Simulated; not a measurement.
# Ga2Ge2Li2, a composed functional: a self-consistent calculation at fixed positions

Program: an electronic-structure code (development build), plane waves with its own PAW datasets. The cell is strained, with displaced atoms. It was generated, and needn't be a real material.

## Input

Lengths are in Å, energies in eV and positions fractional. Keys for the starting density, mixing and convergence are left out.

```yaml
crystal:
  lattice:
    - [4.150629, -0.014043, -0.000244]
    - [-2.087476, 3.580255, -0.041321]
    - [-0.000397, -0.077748, 6.757817]
  atoms:
    - { symbol: Ga, position: [0.381823, 0.714807, 0.069892] }
    - { symbol: Ga, position: [0.674426, 0.350631, 0.54235] }
    - { symbol: Ge, position: [0.318453, 0.73694, 0.405705] }
    - { symbol: Ge, position: [0.634593, 0.270056, 0.903642] }
    - { symbol: Li, position: [0.976151, 0.927957, 0.203482] }
    - { symbol: Li, position: [0.023679, 0.050633, 0.74181] }
kpoints:
  mp_grid: { grid: [5, 5, 3], shift: [0.0, 0.0, 0.0] }
magnetization:
  spin_polarized: false
scf:
  occupations: { method: fermi_dirac }
  lower_state_search: "off"
hamiltonian:
  pseudopotentials: { kind: paw }
  xc: { exchange: slater, correlation: lyp }
basis:
  ecutwfc: 420
```

## Result

- Free energy: -16104.1534 eV per cell, -2684.0256 eV per atom (its zero depends on the PAW datasets)
- Energy extrapolated to zero smearing: -16104.1342 eV per cell
- Valence electrons: 60
- k-points at the start of the run: 38
- Spin: not polarised

Electrons near each atom are the smooth valence density's integral over a sphere (radii in Å: Ga 1.40, Ge 1.40, Li 1.40). The spheres may overlap, only waves up to 11 Å⁻¹ are summed, and the values aren't ionic charges.

| Atom | Electrons |
|---|---|
| Ga 1 | 12.32 |
| Ga 2 | 12.20 |
| Ge 3 | 13.18 |
| Ge 4 | 13.11 |
| Li 5 | 2.96 |
| Li 6 | 2.87 |

Long-wave Fourier components of the smooth valence density, as the integral over the cell of the density times exp(-iG·r), in electrons:

| h k l | d, Å | Re | Im |
|---|---|---|---|
| 0 0 1 | 6.756 | -0.17 | -1.69 |
| 1 -1 0 | 3.600 | -21.8 | -3.35 |
| 1 0 0 | 3.578 | -19.4 | 0.40 |
| 0 1 0 | 3.572 | -6.51 | 2.00 |
| 0 0 2 | 3.378 | 18.4 | 5.67 |
| 1 -1 1 | 3.192 | 13.9 | 7.14 |
| 0 1 -1 | 3.189 | -15.1 | 0.06 |
| 1 0 -1 | 3.178 | 10.0 | -0.38 |
| 1 -1 -1 | 3.162 | -9.67 | 2.84 |
| 1 0 1 | 3.147 | -17.2 | 0.49 |
| 0 1 1 | 3.128 | 21.9 | -1.29 |
| 0 1 -2 | 2.483 | -11.8 | -1.66 |
| 1 -1 2 | 2.478 | -9.75 | -10.6 |
| 1 0 -2 | 2.471 | -14.1 | 5.31 |

This state isn't known to be the ground state.
